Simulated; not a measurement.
# Sb2V2Na2, LDA with spin-orbit coupling: a self-consistent calculation at fixed positions

Program: an electronic-structure code (development build), plane waves with its own PAW datasets. The cell is a known structure type with other elements put in, at an estimated volume. It was generated, and needn't be a real material.

## Input

Lengths are in Å, energies in eV and positions fractional. Keys for the starting density, mixing and convergence are left out.

```yaml
crystal:
  lattice:
    - [4.29257065, 0.0, 0.0]
    - [-2.14628583, 3.71747609, 0.0]
    - [0.0, 0.0, 9.65414153]
  atoms:
    - { symbol: Sb, position: [0.3333, 0.6667, 0.25] }
    - { symbol: Sb, position: [0.6666, 0.3333, 0.75] }
    - { symbol: V, position: [0.3333, 0.6667, 0.75], spin: 2, spin_axis: [0.0, 0.0, 1.0] }
    - { symbol: V, position: [0.6666, 0.3333, 0.25], spin: -2, spin_axis: [0.0, 0.0, 1.0] }
    - { symbol: Na, position: [0.0, 0.0, 0.0] }
    - { symbol: Na, position: [0.0, 0.0, 0.5] }
kpoints:
  mp_grid: { grid: [5, 5, 2], shift: [0.0, 0.0, 0.0] }
magnetization:
  noncollinear: true
  spin_orbit: true
scf:
  occupations: { method: fermi_dirac }
hamiltonian:
  pseudopotentials: { kind: paw_fr }
  xc: lda
basis:
  ecutwfc: 420
```

## Result

- Free energy: -21327.7941 eV per cell, -3554.6323 eV per atom (its zero depends on the PAW datasets)
- Energy extrapolated to zero smearing: -21327.7352 eV per cell
- Valence electrons: 74
- k-points at the start of the run: 30
- Spin: spinor wavefunctions
- Total spin moment of the cell: about (0.0, 0.0, 0.0) μB

Electrons near each atom are the smooth valence density's integral over a sphere (radii in Å: Sb 1.40, V 1.40, Na 1.40). The spheres may overlap, only waves up to 11 Å⁻¹ are summed, and the values aren't ionic charges. The spin moments are the program's own, under a smooth weight round each atom that overlaps its neighbours', so an atom can show some of a neighbour's spin and they needn't add up to the total.

| Atom | Electrons | Spin moment (x, y, z), μB |
|---|---|---|
| Sb 1 | 13.49 | 0.00, 0.00, -0.01 |
| Sb 2 | 13.49 | 0.00, 0.00, 0.01 |
| V 3 | 12.27 | 0.00, 0.00, 2.15 |
| V 4 | 12.27 | 0.00, 0.00, -2.15 |
| Na 5 | 8.23 | 0.00, 0.00, 0.00 |
| Na 6 | 8.23 | 0.00, 0.00, 0.00 |

Long-wave Fourier components of the smooth valence density, as its integral over the cell times exp(-iG·r), in electrons:

| h k l | d, Å | Re | Im |
|---|---|---|---|
| 0 0 2 | 4.827 | -30.0 | 0.00 |
| 0 1 0 | 3.717 | -5.62 | 0.00 |
| 1 0 0 | 3.717 | -5.63 | -0.01 |
| 1 -1 0 | 3.717 | -5.63 | -0.01 |
| 0 1 1 | 3.469 | 1.38 | 0.00 |
| 0 1 -1 | 3.469 | -1.38 | 0.00 |
| 1 0 1 | 3.469 | -1.38 | 0.00 |
| 1 0 -1 | 3.469 | 1.38 | 0.00 |
| 1 -1 1 | 3.469 | 1.38 | 0.00 |
| 1 -1 -1 | 3.469 | -1.38 | 0.00 |
| 0 1 2 | 2.945 | 30.2 | 0.00 |
| 0 1 -2 | 2.945 | 30.2 | 0.00 |
| 1 0 2 | 2.945 | 30.2 | 0.01 |
| 1 0 -2 | 2.945 | 30.2 | 0.01 |

This state isn't known to be the ground state.
